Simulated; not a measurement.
# PtZn, PBE: a self-consistent calculation at fixed positions

Program: an electronic-structure code (development build), plane waves with its own PAW datasets. The cell is strained, with displaced atoms. It was generated, and needn't be a real material.

## Input

Lengths are in Å, energies in eV and positions fractional. Keys for the starting density, mixing and convergence are left out.

```yaml
crystal:
  lattice:
    - [2.838754, 0.032889, -0.015132]
    - [0.032889, 2.818306, -0.017249]
    - [-0.018545, -0.021139, 3.494036]
  atoms:
    - { symbol: Pt, position: [0.005178, 0.993115, 0.00268] }
    - { symbol: Zn, position: [0.480447, 0.52131, 0.51005] }
kpoints:
  mp_grid: { grid: [6, 6, 5], shift: [0.5, 0.0, 0.5] }
magnetization:
  spin_polarized: false
scf:
  occupations: { method: fermi_dirac }
  lower_state_search: "off"
hamiltonian:
  pseudopotentials: { kind: paw }
  xc: pbe
basis:
  ecutwfc: 420
```

## Result

- Free energy: -15843.1095 eV per cell, -7921.5547 eV per atom (its zero depends on the PAW datasets)
- Energy extrapolated to zero smearing: -15843.1016 eV per cell
- Valence electrons: 30
- k-points at the start of the run: 90
- Spin: not polarised

Electrons near each atom are the smooth valence density's integral over a sphere (radii in Å: Pt 1.40, Zn 1.40). The spheres may overlap, only waves up to 11 Å⁻¹ are summed, and the values aren't ionic charges.

| Atom | Electrons |
|---|---|
| Pt 1 | 17.14 |
| Zn 2 | 11.59 |

Long-wave Fourier components of the smooth valence density, as its integral over the cell times exp(-iG·r), in electrons:

| h k l | d, Å | Re | Im |
|---|---|---|---|
| 0 0 1 | 3.494 | 3.23 | 0.37 |
| 1 0 0 | 2.838 | 2.17 | -1.35 |
| 0 1 0 | 2.818 | 2.14 | 1.54 |
| 1 0 -1 | 2.214 | 14.3 | 1.16 |
| 0 1 -1 | 2.206 | 14.3 | -0.04 |
| 1 0 1 | 2.192 | 14.2 | 0.05 |
| 0 1 1 | 2.180 | 14.0 | -1.14 |
| 1 1 0 | 2.023 | 12.9 | 0.00 |
| 1 -1 0 | 1.977 | 12.3 | 1.13 |
| 1 1 -1 | 1.763 | -0.72 | -0.16 |
| 0 0 2 | 1.747 | 10.4 | -0.88 |
| 1 1 1 | 1.739 | -0.78 | 0.39 |
| 1 -1 1 | 1.721 | -0.77 | -1.52 |
| 1 -1 -1 | 1.720 | -0.58 | -2.04 |

This state isn't known to be the ground state.
